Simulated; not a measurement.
# Ge8Rb4Ir4, a composed functional: a self-consistent calculation at fixed positions

Program: an electronic-structure code (development build), plane waves with its own PAW datasets. The cell is a known structure type with other elements put in, at an estimated volume. It was generated, and needn't be a real material.

## Input

Lengths are in Å, energies in eV and positions fractional. Keys for the starting density, mixing and convergence are left out.

```yaml
crystal:
  lattice:
    - [0.0, 0.0, 9.432982]
    - [4.481039, 0.0, 0.0]
    - [2.24052, 8.435775, -4.716491]
  atoms:
    - { symbol: Ge, position: [0.588, 0.412, 0.176] }
    - { symbol: Ge, position: [0.412, 0.588, 0.824] }
    - { symbol: Rb, position: [0.7171, 0.7829, 0.4342] }
    - { symbol: Rb, position: [0.2829, 0.2171, 0.5658] }
    - { symbol: Ge, position: [0.6412, 0.2064, 0.5872] }
    - { symbol: Ge, position: [0.054, 0.7936, 0.4128] }
    - { symbol: Ge, position: [0.3588, 0.7936, 0.4128] }
    - { symbol: Ge, position: [0.946, 0.2064, 0.5872] }
    - { symbol: Ir, position: [0.3905, 0.3566, 0.2868] }
    - { symbol: Ir, position: [0.1037, 0.6434, 0.7132] }
    - { symbol: Ir, position: [0.6095, 0.6434, 0.7132] }
    - { symbol: Ir, position: [0.8963, 0.3566, 0.2868] }
    - { symbol: Ge, position: [0.0707, 0.4293, 0.1414] }
    - { symbol: Ge, position: [0.9293, 0.5707, 0.8586] }
    - { symbol: Rb, position: [0.268, 0.0, 0.0] }
    - { symbol: Rb, position: [0.732, 0.0, 0.0] }
kpoints:
  mp_grid: { grid: [3, 4, 2], shift: [0.5, 0.5, 0.5] }
magnetization:
  spin_polarized: false
scf:
  occupations: { method: fermi_dirac, width: 0.0413 }
  lower_state_search: "off"
hamiltonian:
  pseudopotentials: { kind: paw }
  xc: { exchange: r2scan, correlation: pbesol }
basis:
  ecutwfc: 500
```

## Result

- Free energy: -95448.7213 eV per cell, -5965.5451 eV per atom (its zero depends on the PAW datasets)
- Energy extrapolated to zero smearing: -95448.6844 eV per cell
- Valence electrons: 216
- k-points at the start of the run: 12
- Spin: not polarised

Electrons near each atom are the smooth valence density's integral over a sphere (radii in Å: Ge 1.40, Rb 1.40, Ir 1.40). The spheres may overlap, only waves up to 11 Å⁻¹ are summed, and the values aren't ionic charges.

| Atom | Electrons |
|---|---|
| Ge 1 | 12.90 |
| Ge 2 | 12.90 |
| Rb 3 | 7.67 |
| Rb 4 | 7.67 |
| Ge 5 | 12.89 |
| Ge 6 | 12.89 |
| Ge 7 | 12.89 |
| Ge 8 | 12.89 |
| Ir 9 | 15.94 |
| Ir 10 | 15.94 |
| Ir 11 | 15.94 |
| Ir 12 | 15.94 |
| Ge 13 | 12.91 |
| Ge 14 | 12.91 |
| Rb 15 | 7.53 |
| Rb 16 | 7.53 |

Long-wave Fourier components of the smooth valence density, as its integral over the cell times exp(-iG·r), in electrons:

| h k l | d, Å | Re | Im |
|---|---|---|---|
| 0 0 1 | 8.436 | -29.8 | 0.00 |
| 1 0 0 | 8.233 | 5.24 | 0.00 |
| 1 0 -1 | 8.233 | 5.24 | 0.00 |
| 1 0 1 | 4.830 | -7.11 | 0.00 |
| 1 0 -2 | 4.830 | -7.10 | 0.00 |
| 2 0 -1 | 4.716 | -22.8 | 0.00 |
| 0 1 0 | 4.331 | -45.9 | 0.00 |
| 0 1 1 | 4.331 | -45.9 | 0.00 |
| 0 0 2 | 4.218 | -24.0 | 0.00 |
| 2 0 0 | 4.117 | 27.0 | 0.00 |
| 2 0 -2 | 4.117 | 27.0 | 0.00 |
| 1 1 0 | 4.048 | 12.2 | 0.00 |
| 1 -1 -1 | 4.048 | 12.2 | 0.00 |
| 1 1 1 | 3.649 | -16.4 | 0.00 |

This state isn't known to be the ground state.
